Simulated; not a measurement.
# InRb2As6, a composed functional: a self-consistent calculation at fixed positions

Program: an electronic-structure code (development build), plane waves with its own PAW datasets. The cell is a known structure type with other elements put in, at an estimated volume. It was generated, and needn't be a real material.

## Input

Lengths are in Å, energies in eV and positions fractional. Keys for the starting density, mixing and convergence are left out.

```yaml
crystal:
  lattice:
    - [0.0, 4.813933, 4.813933]
    - [4.813933, 0.0, 4.813933]
    - [4.813933, 4.813933, 0.0]
  atoms:
    - { symbol: In, position: [0.5, 0.5, 0.5] }
    - { symbol: Rb, position: [0.75, 0.75, 0.75] }
    - { symbol: Rb, position: [0.25, 0.25, 0.25] }
    - { symbol: As, position: [0.25833, 0.74167, 0.74167] }
    - { symbol: As, position: [0.74167, 0.25833, 0.74167] }
    - { symbol: As, position: [0.74167, 0.25833, 0.25833] }
    - { symbol: As, position: [0.25833, 0.74167, 0.25833] }
    - { symbol: As, position: [0.74167, 0.74167, 0.25833] }
    - { symbol: As, position: [0.25833, 0.25833, 0.74167] }
kpoints:
  mp_grid: { grid: [3, 3, 3], shift: [0.0, 0.0, 0.0] }
magnetization:
  spin_polarized: false
scf:
  occupations: { method: fermi_dirac }
  lower_state_search: "off"
hamiltonian:
  pseudopotentials: { kind: paw }
  xc: { exchange: b88, correlation: lda }
basis:
  ecutwfc: 420
```

## Result

- Free energy: -41731.0396 eV per cell, -4636.7822 eV per atom (its zero depends on the PAW datasets)
- Energy extrapolated to zero smearing: -41730.9369 eV per cell
- Valence electrons: 121
- k-points at the start of the run: 4
- Spin: not polarised

Electrons near each atom are the smooth valence density's integral over a sphere (radii in Å: In 1.40, Rb 1.40, As 1.40). The spheres may overlap, only waves up to 11 Å⁻¹ are summed, and the values aren't ionic charges.

| Atom | Electrons |
|---|---|
| In 1 | 12.58 |
| Rb 2 | 7.54 |
| Rb 3 | 7.54 |
| As 4 | 13.97 |
| As 5 | 13.97 |
| As 6 | 13.97 |
| As 7 | 13.97 |
| As 8 | 13.97 |
| As 9 | 13.97 |

Long-wave Fourier components of the smooth valence density, as its integral over the cell times exp(-iG·r), in electrons:

| h k l | d, Å | Re | Im |
|---|---|---|---|
| 0 0 1 | 5.559 | -14.9 | 0.00 |
| 0 1 0 | 5.559 | -14.9 | 0.00 |
| 1 0 0 | 5.559 | -14.9 | 0.00 |
| 1 1 1 | 5.559 | -14.9 | 0.00 |
| 0 1 1 | 4.814 | 22.6 | 0.00 |
| 1 0 1 | 4.814 | 22.6 | 0.00 |
| 1 1 0 | 4.814 | 22.6 | 0.00 |
| 0 1 -1 | 3.404 | -3.52 | 0.00 |
| 1 0 -1 | 3.404 | -3.52 | 0.00 |
| 1 1 2 | 3.404 | -3.52 | 0.00 |
| 1 2 1 | 3.404 | -3.52 | 0.00 |
| 1 -1 0 | 3.404 | -3.52 | 0.00 |
| 2 1 1 | 3.404 | -3.52 | 0.00 |
| 0 1 2 | 2.903 | -6.31 | 0.00 |

This state isn't known to be the ground state.
